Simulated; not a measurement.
# F3Pb2, r2SCAN: a self-consistent calculation at fixed positions

Program: an electronic-structure code (development build), plane waves with its own PAW datasets. The cell is a crystal's, with a point defect. It was generated, and needn't be a real material.

## Input

Lengths are in Å, energies in eV and positions fractional. Keys for the starting density, mixing and convergence are left out.

```yaml
crystal:
  lattice:
    - [-2.873827, 0.036032, 2.816908]
    - [2.910335, -0.063436, 2.853416]
    - [-0.099468, 6.076497, -0.027404]
  atoms:
    - { symbol: F, position: [0.948423, 0.497171, 0.222924] }
    - { symbol: F, position: [0.011687, 0.538504, 0.730664] }
    - { symbol: F, position: [0.470043, 0.991747, 0.239869] }
    - { symbol: Pb, position: [0.968591, 0.045435, 0.02349] }
    - { symbol: Pb, position: [0.473637, 0.452653, 0.494351] }
kpoints:
  mp_grid: { grid: [5, 5, 3], shift: [0.0, 0.0, 0.5] }
magnetization:
  spin_polarized: false
scf:
  occupations: { method: fermi_dirac }
  lower_state_search: "off"
hamiltonian:
  pseudopotentials: { kind: paw }
  xc: r2scan
basis:
  ecutwfc: 500
```

## Result

- Free energy: -26272.0408 eV per cell, -5254.4082 eV per atom (its zero depends on the PAW datasets)
- Energy extrapolated to zero smearing: -26272.0108 eV per cell
- Valence electrons: 49
- k-points at the start of the run: 38
- Spin: not polarised

Electrons near each atom are the smooth valence density's integral over a sphere (radii in Å: F 0.96, Pb 1.40). The spheres may overlap, only waves up to 11 Å⁻¹ are summed, and the values aren't ionic charges.

| Atom | Electrons |
|---|---|
| F 1 | 6.75 |
| F 2 | 6.70 |
| F 3 | 6.72 |
| Pb 4 | 11.85 |
| Pb 5 | 11.81 |

Long-wave Fourier components of the smooth valence density, as its integral over the cell times exp(-iG·r), in electrons:

| h k l | d, Å | Re | Im |
|---|---|---|---|
| 0 0 1 | 6.074 | 0.58 | -8.58 |
| 0 1 0 | 4.074 | -5.90 | -3.71 |
| 1 0 0 | 4.023 | 5.81 | 0.65 |
| 0 1 -1 | 3.431 | 17.7 | 6.48 |
| 1 0 1 | 3.380 | 17.6 | 8.44 |
| 0 1 1 | 3.337 | 14.2 | -6.53 |
| 1 0 -1 | 3.328 | 14.7 | -1.92 |
| 0 0 2 | 3.037 | -1.31 | -5.54 |
| 1 -1 0 | 2.891 | -2.44 | -0.93 |
| 1 1 0 | 2.835 | -2.07 | 1.13 |
| 1 -1 1 | 2.645 | -2.20 | 7.42 |
| 1 1 -1 | 2.578 | 4.48 | -7.57 |
| 1 -1 -1 | 2.577 | -0.28 | -0.21 |
| 1 1 1 | 2.560 | -4.34 | -0.22 |

This state isn't known to be the ground state.
